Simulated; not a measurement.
# AgEr, r2SCAN: a self-consistent calculation at fixed positions

Program: an electronic-structure code (development build), plane waves with its own PAW datasets. The cell is strained, with displaced atoms. It was generated, and needn't be a real material.

## Input

Lengths are in Å, energies in eV and positions fractional. Keys for the starting density, mixing and convergence are left out.

```yaml
crystal:
  lattice:
    - [3.628838, -0.010482, -0.067097]
    - [-0.010482, 3.561772, 0.043489]
    - [-0.067097, 0.043489, 3.435666]
  atoms:
    - { symbol: Ag, position: [0.009608, 0.991765, 0.021364] }
    - { symbol: Er, position: [0.490527, 0.489761, 0.487901] }
kpoints:
  mp_grid: { grid: [5, 5, 5], shift: [0.0, 0.5, 0.5] }
magnetization:
  spin_polarized: true
scf:
  occupations: { method: fermi_dirac, width: 0.0353 }
hamiltonian:
  pseudopotentials: { kind: paw }
  xc: r2scan
basis:
  ecutwfc: 500
```

## Result

- Free energy: -19704.1403 eV per cell, -9852.0702 eV per atom (its zero depends on the PAW datasets)
- Energy extrapolated to zero smearing: -19704.1346 eV per cell
- Valence electrons: 41
- k-points at the start of the run: 63
- Spin: collinear
- Total spin moment of the cell: about 2.9 μB

Electrons near each atom are the smooth valence density's integral over a sphere (radii in Å: Ag 1.40, Er 1.40). The spheres may overlap, only waves up to 11 Å⁻¹ are summed, and the values aren't ionic charges. The spin moments are the program's own, from other spheres that don't overlap.

| Atom | Electrons | Spin moment, μB |
|---|---|---|
| Ag 1 | 18.22 | 0.00 |
| Er 2 | 19.84 | 2.85 |

Long-wave Fourier components of the smooth valence density, as its integral over the cell times exp(-iG·r), in electrons:

| h k l | d, Å | Re | Im |
|---|---|---|---|
| 1 0 0 | 3.627 | -1.76 | -1.82 |
| 0 1 0 | 3.561 | -1.75 | -0.29 |
| 0 0 1 | 3.433 | -1.80 | -3.05 |
| 1 -1 0 | 2.547 | 23.7 | -1.30 |
| 1 0 -1 | 2.542 | 23.7 | 0.60 |
| 1 1 0 | 2.534 | 23.5 | 1.47 |
| 0 1 1 | 2.503 | 23.2 | 0.87 |
| 1 0 1 | 2.447 | 22.6 | -0.38 |
| 0 1 -1 | 2.442 | 22.7 | 1.81 |
| 1 -1 -1 | 2.091 | -1.96 | 1.06 |
| 1 1 -1 | 2.048 | -2.04 | 0.57 |
| 1 1 1 | 2.030 | -1.87 | -3.27 |
| 1 -1 1 | 2.004 | -2.21 | -2.75 |
| 2 0 0 | 1.813 | 16.0 | 0.19 |

This state isn't known to be the ground state. An open f shell has many self-consistent states, and a run often ends in a higher one.
